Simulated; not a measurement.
# Hg2GeRb4, PBEsol: a self-consistent calculation at fixed positions

Program: an electronic-structure code (development build), plane waves with its own PAW datasets. The cell is disordered. It was generated, and needn't be a real material.

## Input

Lengths are in Å, energies in eV and positions fractional. Keys for the starting density, mixing and convergence are left out.

```yaml
crystal:
  lattice:
    - [7.41733, 0.377615, -0.722174]
    - [0.065352, 6.330143, -0.056563]
    - [0.363235, -0.859801, 6.300822]
  atoms:
    - { symbol: Hg, position: [0.852397, 0.882296, 0.974522] }
    - { symbol: Ge, position: [0.145437, 0.98748, 0.764558] }
    - { symbol: Rb, position: [0.439294, 0.585665, 0.535683] }
    - { symbol: Rb, position: [0.694759, 0.398236, 0.017079] }
    - { symbol: Rb, position: [0.962157, 0.530903, 0.552133] }
    - { symbol: Rb, position: [0.69788, 0.042749, 0.45917] }
    - { symbol: Hg, position: [0.184329, 0.615392, 0.031653] }
kpoints:
  mp_grid: { grid: [3, 3, 3], shift: [0.0, 0.0, 0.0] }
magnetization:
  spin_polarized: false
scf:
  occupations: { method: fermi_dirac }
  lower_state_search: "off"
hamiltonian:
  pseudopotentials: { kind: paw }
  xc: pbesol
basis:
  ecutwfc: 420
```

## Result

- Free energy: -44455.7406 eV per cell, -6350.8201 eV per atom (its zero depends on the PAW datasets)
- Energy extrapolated to zero smearing: -44455.6637 eV per cell
- Valence electrons: 90
- k-points at the start of the run: 14
- Spin: not polarised

Electrons near each atom are the smooth valence density's integral over a sphere (radii in Å: Hg 1.40, Ge 1.40, Rb 1.40). The spheres may overlap, only waves up to 11 Å⁻¹ are summed, and the values aren't ionic charges.

| Atom | Electrons |
|---|---|
| Hg 1 | 18.61 |
| Ge 2 | 12.58 |
| Rb 3 | 7.47 |
| Rb 4 | 7.47 |
| Rb 5 | 7.49 |
| Rb 6 | 7.47 |
| Hg 7 | 18.53 |

Long-wave Fourier components of the smooth valence density, as its integral over the cell times exp(-iG·r), in electrons:

| h k l | d, Å | Re | Im |
|---|---|---|---|
| 1 0 0 | 7.442 | 21.8 | 0.72 |
| 0 0 1 | 6.300 | 22.8 | 13.4 |
| 0 1 0 | 6.256 | 0.60 | 23.7 |
| 1 1 0 | 4.926 | 16.3 | 25.0 |
| 1 0 -1 | 4.900 | 10.1 | -10.6 |
| 0 1 -1 | 4.789 | 3.65 | 3.24 |
| 1 0 1 | 4.722 | 22.8 | 7.27 |
| 1 -1 0 | 4.662 | 0.64 | 1.62 |
| 1 1 -1 | 4.164 | -1.56 | 15.9 |
| 0 1 1 | 4.156 | -1.10 | 26.2 |
| 1 -1 1 | 3.903 | 14.9 | 7.72 |
| 2 0 0 | 3.721 | -16.6 | -7.67 |
| 1 1 1 | 3.648 | 17.4 | 25.2 |
| 1 -1 -1 | 3.610 | -5.56 | -13.5 |

This state isn't known to be the ground state.
